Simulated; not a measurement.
# HfLi2Cl6, HSE06: a self-consistent calculation at fixed positions

Program: an electronic-structure code (development build), plane waves with its own PAW datasets. The cell is a known structure type with other elements put in, at an estimated volume. It was generated, and needn't be a real material.

## Input

Lengths are in Å, energies in eV and positions fractional. Keys for the starting density, mixing and convergence are left out.

```yaml
crystal:
  lattice:
    - [3.081087, 5.336596, 0.0]
    - [-3.081087, 5.336596, 0.0]
    - [0.0, 0.0, 5.753535]
  atoms:
    - { symbol: Hf, position: [0.0, 0.0, 0.0] }
    - { symbol: Li, position: [0.3333, 0.3334, 0.5] }
    - { symbol: Li, position: [0.6667, 0.6666, 0.5] }
    - { symbol: Cl, position: [0.0, 0.3278, 0.2554] }
    - { symbol: Cl, position: [0.6722, 0.0, 0.2554] }
    - { symbol: Cl, position: [0.3278, 0.6722, 0.2554] }
    - { symbol: Cl, position: [0.6722, 0.3278, 0.7446] }
    - { symbol: Cl, position: [0.3278, 0.0, 0.7446] }
    - { symbol: Cl, position: [0.0, 0.6722, 0.7446] }
kpoints:
  mp_grid: { grid: [2, 2, 2], shift: [0, 0, 0] }
magnetization:
  spin_polarized: false
scf:
  occupations: { method: fermi_dirac, width: 0.0383 }
hamiltonian:
  pseudopotentials: { kind: paw }
  xc: hse06
basis:
  ecutwfc: 420
```

## Result

The hybrid ran on the mesh above. Its free energy and density were then corrected to a 4×4×3 mesh, by adding the change that a PBE run showed between the two meshes.

- Free energy: -22628.8469 eV per cell, -2514.3163 eV per atom (its zero depends on the PAW datasets)
- Valence electrons: 74
- k-points at the start of the run: 6
- Spin: not polarised

Electrons near each atom are the smooth valence density's integral over a sphere (radii in Å: Hf 1.40, Li 1.40, Cl 1.28). The spheres may overlap, only waves up to 11 Å⁻¹ are summed, and the values aren't ionic charges.

| Atom | Electrons |
|---|---|
| Hf 1 | 23.71 |
| Li 2 | 2.73 |
| Li 3 | 2.73 |
| Cl 4 | 6.29 |
| Cl 5 | 6.29 |
| Cl 6 | 6.29 |
| Cl 7 | 6.29 |
| Cl 8 | 6.29 |
| Cl 9 | 6.29 |

Long-wave Fourier components of the smooth valence density, as its integral over the cell times exp(-iG·r), in electrons:

| h k l | d, Å | Re | Im |
|---|---|---|---|
| 0 0 1 | 5.753 | 16.6 | 0.00 |
| 0 1 0 | 5.337 | 20.4 | 0.00 |
| 1 0 0 | 5.337 | 20.4 | 0.00 |
| 1 1 0 | 5.337 | 20.4 | 0.00 |
| 0 1 1 | 3.913 | 21.7 | 0.00 |
| 0 1 -1 | 3.913 | 21.7 | 0.00 |
| 1 0 1 | 3.913 | 21.7 | 0.00 |
| 1 0 -1 | 3.913 | 21.7 | 0.00 |
| 1 1 1 | 3.913 | 21.7 | 0.00 |
| 1 1 -1 | 3.913 | 21.7 | 0.00 |
| 1 2 0 | 3.081 | 10.3 | 0.00 |
| 1 -1 0 | 3.081 | 10.3 | 0.00 |
| 2 1 0 | 3.081 | 10.3 | 0.00 |
| 0 0 2 | 2.877 | 0.47 | 0.00 |

This state isn't known to be the ground state.
